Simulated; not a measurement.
# Ag2Hg2AsS6, PBE: a self-consistent calculation at fixed positions

Program: an electronic-structure code (development build), plane waves with its own PAW datasets. The cell is a crystal's, with a point defect. It was generated, and needn't be a real material.

## Input

Lengths are in Å, energies in eV and positions fractional. Keys for the starting density, mixing and convergence are left out.

```yaml
crystal:
  lattice:
    - [-7.821494, -0.052112, 0.134457]
    - [-1.518784, -5.539081, 3.036024]
    - [-1.442725, 5.459069, 2.921579]
  atoms:
    - { symbol: Ag, position: [0.754165, 0.972871, 0.017307] }
    - { symbol: Ag, position: [0.248249, 0.030115, 0.978831] }
    - { symbol: Hg, position: [0.203781, 0.716976, 0.34319] }
    - { symbol: Hg, position: [0.703692, 0.360231, 0.727633] }
    - { symbol: As, position: [0.224059, 0.362888, 0.653891] }
    - { symbol: S, position: [0.584469, 0.417613, 0.429148] }
    - { symbol: S, position: [0.071424, 0.443256, 0.427874] }
    - { symbol: S, position: [0.022673, 0.180605, 0.745931] }
    - { symbol: S, position: [0.518672, 0.75786, 0.191926] }
    - { symbol: S, position: [0.567927, 0.023642, 0.761056] }
    - { symbol: S, position: [0.064628, 0.765764, 0.024851] }
kpoints:
  mp_grid: { grid: [3, 4, 4], shift: [0.5, 0.5, 0.5] }
magnetization:
  spin_polarized: false
scf:
  occupations: { method: fermi_dirac }
  lower_state_search: "off"
hamiltonian:
  pseudopotentials: { kind: paw }
  xc: pbe
basis:
  ecutwfc: 420
```

## Result

- Free energy: -53074.9249 eV per cell, -4824.9932 eV per atom (its zero depends on the PAW datasets)
- Energy extrapolated to zero smearing: -53074.7915 eV per cell
- Valence electrons: 129
- k-points at the start of the run: 24
- Spin: not polarised

Electrons near each atom are the smooth valence density's integral over a sphere (radii in Å: Ag 1.40, Hg 1.40, As 1.40, S 1.32). The spheres may overlap, only waves up to 11 Å⁻¹ are summed, and the values aren't ionic charges.

| Atom | Electrons |
|---|---|
| Ag 1 | 17.97 |
| Ag 2 | 17.96 |
| Hg 3 | 18.61 |
| Hg 4 | 18.60 |
| As 5 | 14.09 |
| S 6 | 5.10 |
| S 7 | 5.36 |
| S 8 | 5.33 |
| S 9 | 5.09 |
| S 10 | 5.10 |
| S 11 | 5.36 |

Long-wave Fourier components of the smooth valence density, as its integral over the cell times exp(-iG·r), in electrons:

| h k l | d, Å | Re | Im |
|---|---|---|---|
| 1 0 0 | 6.944 | 2.97 | -13.0 |
| 0 1 -1 | 5.498 | 5.01 | 12.1 |
| 1 1 0 | 5.381 | 13.1 | 6.11 |
| 1 0 1 | 5.275 | -16.6 | 8.81 |
| 0 1 0 | 5.247 | 8.54 | -6.02 |
| 0 0 1 | 5.159 | 11.6 | 13.6 |
| 1 1 -1 | 4.316 | -16.7 | 2.88 |
| 1 -1 1 | 4.304 | 17.0 | 5.01 |
| 2 1 0 | 3.671 | -12.0 | 17.7 |
| 2 0 1 | 3.633 | -9.44 | -0.30 |
| 1 -1 0 | 3.545 | -12.0 | -1.28 |
| 1 0 -1 | 3.520 | 12.1 | 13.5 |
| 2 0 0 | 3.472 | -47.0 | -29.9 |
| 1 1 1 | 3.323 | 1.91 | -10.8 |

This state isn't known to be the ground state.
